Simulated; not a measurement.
# Mo2InO8Rb, LDA: a self-consistent calculation at fixed positions

Program: an electronic-structure code (development build), plane waves with its own PAW datasets. The cell matches entry 1524298 of the Crystallography Open Database, at 1.029 times its volume per atom.

## Input

Lengths are in Å, energies in eV and positions fractional. Keys for the starting density, mixing and convergence are left out.

```yaml
crystal:
  lattice:
    - [5.872562, 0.0, 0.0]
    - [-2.936281, 5.085788, 0.0]
    - [0.0, 0.0, 7.695813]
  atoms:
    - { symbol: Mo, position: [0.3333, 0.6667, 0.24013] }
    - { symbol: Mo, position: [0.6667, 0.3333, 0.75987] }
    - { symbol: In, position: [0.0, 0.0, 0.0] }
    - { symbol: O, position: [0.3333, 0.6667, 0.4935] }
    - { symbol: O, position: [0.6667, 0.3333, 0.5065] }
    - { symbol: Rb, position: [0.0, 0.0, 0.5] }
    - { symbol: O, position: [0.151, 0.302, 0.1738] }
    - { symbol: O, position: [0.698, 0.849, 0.1738] }
    - { symbol: O, position: [0.151, 0.849, 0.1738] }
    - { symbol: O, position: [0.302, 0.151, 0.8262] }
    - { symbol: O, position: [0.849, 0.698, 0.8262] }
    - { symbol: O, position: [0.849, 0.151, 0.8262] }
kpoints:
  mp_grid: { grid: [4, 4, 3], shift: [0.0, 0.0, 0.5] }
magnetization:
  spin_polarized: false
scf:
  occupations: { method: fermi_dirac }
  lower_state_search: "off"
hamiltonian:
  pseudopotentials: { kind: paw }
  xc: lda
basis:
  ecutwfc: 420
```

## Result

- Free energy: -22753.8183 eV per cell, -1896.1515 eV per atom (its zero depends on the PAW datasets)
- Energy extrapolated to zero smearing: -22753.8183 eV per cell
- Valence electrons: 98
- k-points at the start of the run: 17
- Spin: not polarised

Electrons near each atom are the smooth valence density's integral over a sphere (radii in Å: Mo 1.40, In 1.40, O 0.95, Rb 1.40). The spheres may overlap, only waves up to 11 Å⁻¹ are summed, and the values aren't ionic charges.

| Atom | Electrons |
|---|---|
| Mo 1 | 12.96 |
| Mo 2 | 12.96 |
| In 3 | 12.13 |
| O 4 | 5.43 |
| O 5 | 5.43 |
| Rb 6 | 7.45 |
| O 7 | 5.62 |
| O 8 | 5.62 |
| O 9 | 5.62 |
| O 10 | 5.62 |
| O 11 | 5.62 |
| O 12 | 5.62 |

Long-wave Fourier components of the smooth valence density, as its integral over the cell times exp(-iG·r), in electrons:

| h k l | d, Å | Re | Im |
|---|---|---|---|
| 0 0 1 | 7.696 | 9.71 | 0.00 |
| 1 0 0 | 5.086 | 9.87 | 0.00 |
| 0 1 0 | 5.086 | 9.87 | 0.00 |
| 1 -1 0 | 5.086 | 9.85 | 0.00 |
| 1 0 1 | 4.243 | -11.3 | 0.00 |
| 1 0 -1 | 4.243 | 35.8 | 0.00 |
| 0 1 1 | 4.243 | 35.8 | 0.00 |
| 0 1 -1 | 4.243 | -11.3 | 0.00 |
| 1 -1 1 | 4.243 | 35.8 | 0.00 |
| 1 -1 -1 | 4.243 | -11.3 | 0.00 |
| 0 0 2 | 3.848 | -11.3 | 0.00 |
| 0 1 2 | 3.069 | 16.6 | 0.00 |
| 0 1 -2 | 3.069 | 4.66 | 0.00 |
| 1 0 2 | 3.069 | 4.66 | 0.00 |

This state isn't known to be the ground state.
